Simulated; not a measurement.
# Fe4Si2O8, a composed functional: a self-consistent calculation at fixed positions

Program: an electronic-structure code (development build), plane waves with its own PAW datasets. The cell matches entry 9005822 of the Crystallography Open Database, at 0.996 times its volume per atom.

## Input

Lengths are in Å, energies in eV and positions fractional. Keys for the starting density, mixing and convergence are left out.

```yaml
crystal:
  lattice:
    - [0.0, 4.11254264, 4.11254264]
    - [4.11254264, 0.0, 4.11254264]
    - [4.11254264, 4.11254264, 0.0]
  atoms:
    - { symbol: Fe, position: [0.625, 0.625, 0.625] }
    - { symbol: Fe, position: [0.125, 0.625, 0.625] }
    - { symbol: Fe, position: [0.625, 0.625, 0.125] }
    - { symbol: Fe, position: [0.625, 0.125, 0.625] }
    - { symbol: Si, position: [0.0, 0.0, 0.0] }
    - { symbol: Si, position: [0.25, 0.25, 0.25] }
    - { symbol: O, position: [0.3658, 0.3658, 0.3658] }
    - { symbol: O, position: [0.3474, 0.8842, 0.8842] }
    - { symbol: O, position: [0.3658, 0.3658, 0.9026] }
    - { symbol: O, position: [0.8842, 0.3474, 0.8842] }
    - { symbol: O, position: [0.9026, 0.3658, 0.3658] }
    - { symbol: O, position: [0.8842, 0.8842, 0.8842] }
    - { symbol: O, position: [0.3658, 0.9026, 0.3658] }
    - { symbol: O, position: [0.8842, 0.8842, 0.3474] }
kpoints:
  mp_grid: { grid: [4, 4, 4], shift: [0.0, 0.0, 0.0] }
magnetization:
  spin_polarized: false
scf:
  occupations: { method: fermi_dirac }
  lower_state_search: "off"
hamiltonian:
  pseudopotentials: { kind: paw }
  xc: { exchange: r2scan, correlation: pbe }
basis:
  ecutwfc: 500
```

## Result

- Free energy: -23771.1083 eV per cell, -1697.9363 eV per atom (its zero depends on the PAW datasets)
- Energy extrapolated to zero smearing: -23771.1076 eV per cell
- Valence electrons: 120
- k-points at the start of the run: 8
- Spin: not polarised

Electrons near each atom are the smooth valence density's integral over a sphere (radii in Å: Fe 1.40, Si 1.40, O 0.95). The spheres may overlap, only waves up to 11 Å⁻¹ are summed, and the values aren't ionic charges.

| Atom | Electrons |
|---|---|
| Fe 1 | 15.54 |
| Fe 2 | 15.54 |
| Fe 3 | 15.54 |
| Fe 4 | 15.54 |
| Si 5 | 6.82 |
| Si 6 | 6.82 |
| O 7 | 5.86 |
| O 8 | 5.86 |
| O 9 | 5.86 |
| O 10 | 5.86 |
| O 11 | 5.86 |
| O 12 | 5.86 |
| O 13 | 5.86 |
| O 14 | 5.86 |

Long-wave Fourier components of the smooth valence density, as its integral over the cell times exp(-iG·r), in electrons:

| h k l | d, Å | Re | Im |
|---|---|---|---|
| 0 0 1 | 4.749 | -14.5 | 14.5 |
| 0 1 0 | 4.749 | -14.5 | 14.5 |
| 1 0 0 | 4.749 | -14.5 | 14.5 |
| 1 1 1 | 4.749 | -14.5 | -14.5 |
| 0 1 -1 | 2.908 | 2.04 | 0.00 |
| 1 0 -1 | 2.908 | 2.04 | 0.00 |
| 1 1 2 | 2.908 | 2.04 | 0.00 |
| 1 2 1 | 2.908 | 2.04 | 0.00 |
| 1 -1 0 | 2.908 | 2.04 | 0.00 |
| 2 1 1 | 2.908 | 2.04 | 0.00 |
| 0 1 2 | 2.480 | 15.4 | 15.4 |
| 0 2 1 | 2.480 | 15.4 | 15.4 |
| 1 0 2 | 2.480 | 15.4 | 15.4 |
| 1 1 -1 | 2.480 | 15.4 | -15.4 |

This state isn't known to be the ground state.
